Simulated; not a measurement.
# Pb, PBE: a self-consistent calculation at fixed positions

Program: an electronic-structure code (development build), plane waves with its own PAW datasets. The system is an isolated atom, molecule or cluster in a periodic box.

## Input

Lengths are in Å, energies in eV and positions fractional. Keys for the starting density, mixing and convergence are left out.

```yaml
crystal:
  lattice:
    - [5.886861, 0.0, 0.0]
    - [0.0, 7.498552, 0.0]
    - [0.0, 0.0, 5.756377]
  atoms:
    - { symbol: Pb, position: [0.581845, 0.999826, 0.765017] }
kpoints:
  mp_grid: { grid: [1, 1, 1], shift: [0.0, 0.0, 0.0] }
magnetization:
  spin_polarized: false
scf:
  occupations: { method: fermi_dirac }
  lower_state_search: "off"
hamiltonian:
  pseudopotentials: { kind: paw }
  xc: pbe
basis:
  ecutwfc: 420
```

## Result

- Free energy: -11902.9624 eV per cell, -11902.9624 eV per atom (its zero depends on the PAW datasets)
- Energy extrapolated to zero smearing: -11902.7946 eV per cell
- Valence electrons: 14
- k-points at the start of the run: 1
- Spin: not polarised

Electrons near each atom are the smooth valence density's integral over a sphere (radii in Å: Pb 1.40). The spheres may overlap, only waves up to 11 Å⁻¹ are summed, and the values aren't ionic charges.

| Atom | Electrons |
|---|---|
| Pb 1 | 11.85 |

Long-wave Fourier components of the smooth valence density, as its integral over the cell times exp(-iG·r), in electrons:

| h k l | d, Å | Re | Im |
|---|---|---|---|
| 0 1 0 | 7.499 | 12.2 | 0.01 |
| 1 0 0 | 5.887 | -10.1 | 5.70 |
| 0 0 1 | 5.756 | 1.09 | 11.5 |
| 1 1 0 | 4.630 | -9.00 | 5.07 |
| 1 -1 0 | 4.630 | -8.99 | 5.09 |
| 0 1 1 | 4.566 | 0.96 | 10.2 |
| 0 1 -1 | 4.566 | 0.98 | -10.2 |
| 1 0 1 | 4.116 | -5.61 | -8.05 |
| 1 0 -1 | 4.116 | 4.00 | 8.96 |
| 0 2 0 | 3.749 | 8.73 | 0.02 |
| 1 1 1 | 3.608 | -5.06 | -7.28 |
| 1 1 -1 | 3.608 | 3.61 | 8.10 |
| 1 -1 1 | 3.608 | -5.08 | -7.27 |
| 1 -1 -1 | 3.608 | 3.63 | 8.09 |

This state isn't known to be the ground state.
